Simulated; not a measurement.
# PtRe3, r2SCAN: a self-consistent calculation at fixed positions

Program: an electronic-structure code (development build), plane waves with its own PAW datasets. The cell is a known structure type with other elements put in, at an estimated volume. It was generated, and needn't be a real material.

## Input

Lengths are in Å, energies in eV and positions fractional. Keys for the starting density, mixing and convergence are left out.

```yaml
crystal:
  lattice:
    - [3.81846959, 0.0, 0.0]
    - [0.0, 3.81846959, 0.0]
    - [0.0, 0.0, 3.81846959]
  atoms:
    - { symbol: Pt, position: [0.0, 0.0, 0.0] }
    - { symbol: Re, position: [0.0, 0.5, 0.5] }
    - { symbol: Re, position: [0.5, 0.0, 0.5] }
    - { symbol: Re, position: [0.5, 0.5, 0.0] }
kpoints:
  mp_grid: { grid: [5, 5, 5], shift: [0.5, 0.5, 0.5] }
magnetization:
  spin_polarized: false
scf:
  occupations: { method: fermi_dirac }
  lower_state_search: "off"
hamiltonian:
  pseudopotentials: { kind: paw }
  xc: r2scan
basis:
  ecutwfc: 500
```

## Result

- Free energy: -45179.3614 eV per cell, -11294.8404 eV per atom (its zero depends on the PAW datasets)
- Energy extrapolated to zero smearing: -45179.3250 eV per cell
- Valence electrons: 63
- k-points at the start of the run: 10
- Spin: not polarised

Electrons near each atom are the smooth valence density's integral over a sphere (radii in Å: Pt 1.40, Re 1.40). The spheres may overlap, only waves up to 11 Å⁻¹ are summed, and the values aren't ionic charges.

| Atom | Electrons |
|---|---|
| Pt 1 | 17.61 |
| Re 2 | 14.07 |
| Re 3 | 14.07 |
| Re 4 | 14.07 |

Long-wave Fourier components of the smooth valence density, as its integral over the cell times exp(-iG·r), in electrons:

| h k l | d, Å | Re | Im |
|---|---|---|---|
| 0 0 1 | 3.818 | 2.81 | 0.00 |
| 0 1 0 | 3.818 | 2.81 | 0.00 |
| 1 0 0 | 3.818 | 2.81 | 0.00 |
| 0 1 1 | 2.700 | 2.46 | 0.00 |
| 0 1 -1 | 2.700 | 2.46 | 0.00 |
| 1 0 1 | 2.700 | 2.46 | 0.00 |
| 1 0 -1 | 2.700 | 2.46 | 0.00 |
| 1 1 0 | 2.700 | 2.46 | 0.00 |
| 1 -1 0 | 2.700 | 2.46 | 0.00 |
| 1 1 1 | 2.205 | 23.6 | 0.00 |
| 1 1 -1 | 2.205 | 23.6 | 0.00 |
| 1 -1 1 | 2.205 | 23.6 | 0.00 |
| 1 -1 -1 | 2.205 | 23.6 | 0.00 |
| 0 0 2 | 1.909 | 18.2 | 0.00 |

This state isn't known to be the ground state.
